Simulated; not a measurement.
# CoZrP6, PBE: a self-consistent calculation at fixed positions

Program: an electronic-structure code (development build), plane waves with its own PAW datasets. The cell is a known structure type with other elements put in, then strained and with its atoms displaced. It was generated, and needn't be a real material.

## Input

Lengths are in Å, energies in eV and positions fractional. Keys for the starting density, mixing and convergence are left out.

```yaml
crystal:
  lattice:
    - [6.36494, -0.139094, 0.124016]
    - [-3.302929, 5.38469, -0.243821]
    - [-3.116879, 1.662253, 4.720497]
  atoms:
    - { symbol: Co, position: [0.005326, 0.993868, 0.059061] }
    - { symbol: Zr, position: [0.468781, 0.478826, 0.477237] }
    - { symbol: P, position: [0.103494, 0.193421, 0.297176] }
    - { symbol: P, position: [0.781122, 0.644698, 0.269501] }
    - { symbol: P, position: [0.320874, 0.827464, 0.273361] }
    - { symbol: P, position: [0.824331, 0.781625, 0.745514] }
    - { symbol: P, position: [0.238478, 0.300493, 0.747213] }
    - { symbol: P, position: [0.625318, 0.143045, 0.76366] }
kpoints:
  mp_grid: { grid: [4, 4, 4], shift: [0.0, 0.0, 0.5] }
magnetization:
  spin_polarized: false
scf:
  occupations: { method: fermi_dirac }
  lower_state_search: "off"
hamiltonian:
  pseudopotentials: { kind: paw }
  xc: pbe
basis:
  ecutwfc: 420
```

## Result

- Free energy: -13837.3394 eV per cell, -1729.6674 eV per atom (its zero depends on the PAW datasets)
- Energy extrapolated to zero smearing: -13837.2296 eV per cell
- Valence electrons: 59
- k-points at the start of the run: 32
- Spin: not polarised

Electrons near each atom are the smooth valence density's integral over a sphere (radii in Å: Co 1.39, Zr 1.40, P 1.39). The spheres may overlap, only waves up to 11 Å⁻¹ are summed, and the values aren't ionic charges.

| Atom | Electrons |
|---|---|
| Co 1 | 17.73 |
| Zr 2 | 11.26 |
| P 3 | 5.10 |
| P 4 | 4.61 |
| P 5 | 4.32 |
| P 6 | 4.33 |
| P 7 | 4.46 |
| P 8 | 4.24 |

Long-wave Fourier components of the smooth valence density, as its integral over the cell times exp(-iG·r), in electrons:

| h k l | d, Å | Re | Im |
|---|---|---|---|
| 0 1 0 | 5.095 | 8.40 | -0.71 |
| 1 -1 -1 | 5.070 | 5.16 | 3.54 |
| 1 0 0 | 5.017 | 7.35 | -2.03 |
| 0 0 1 | 4.832 | 3.32 | -6.56 |
| 1 -1 0 | 4.568 | 27.7 | -1.36 |
| 1 0 -1 | 4.311 | 24.6 | 8.17 |
| 0 1 1 | 4.143 | 25.6 | -1.65 |
| 2 -1 -1 | 3.178 | 14.1 | 4.49 |
| 1 -2 -1 | 3.146 | 13.9 | 0.31 |
| 0 1 -1 | 3.094 | 15.3 | 4.56 |
| 1 1 0 | 3.035 | 14.5 | 1.43 |
| 1 0 1 | 2.997 | 14.9 | -3.79 |
| 1 -1 -2 | 2.942 | 13.6 | 6.93 |
| 2 -2 -1 | 2.765 | 6.73 | 0.89 |

This state isn't known to be the ground state.
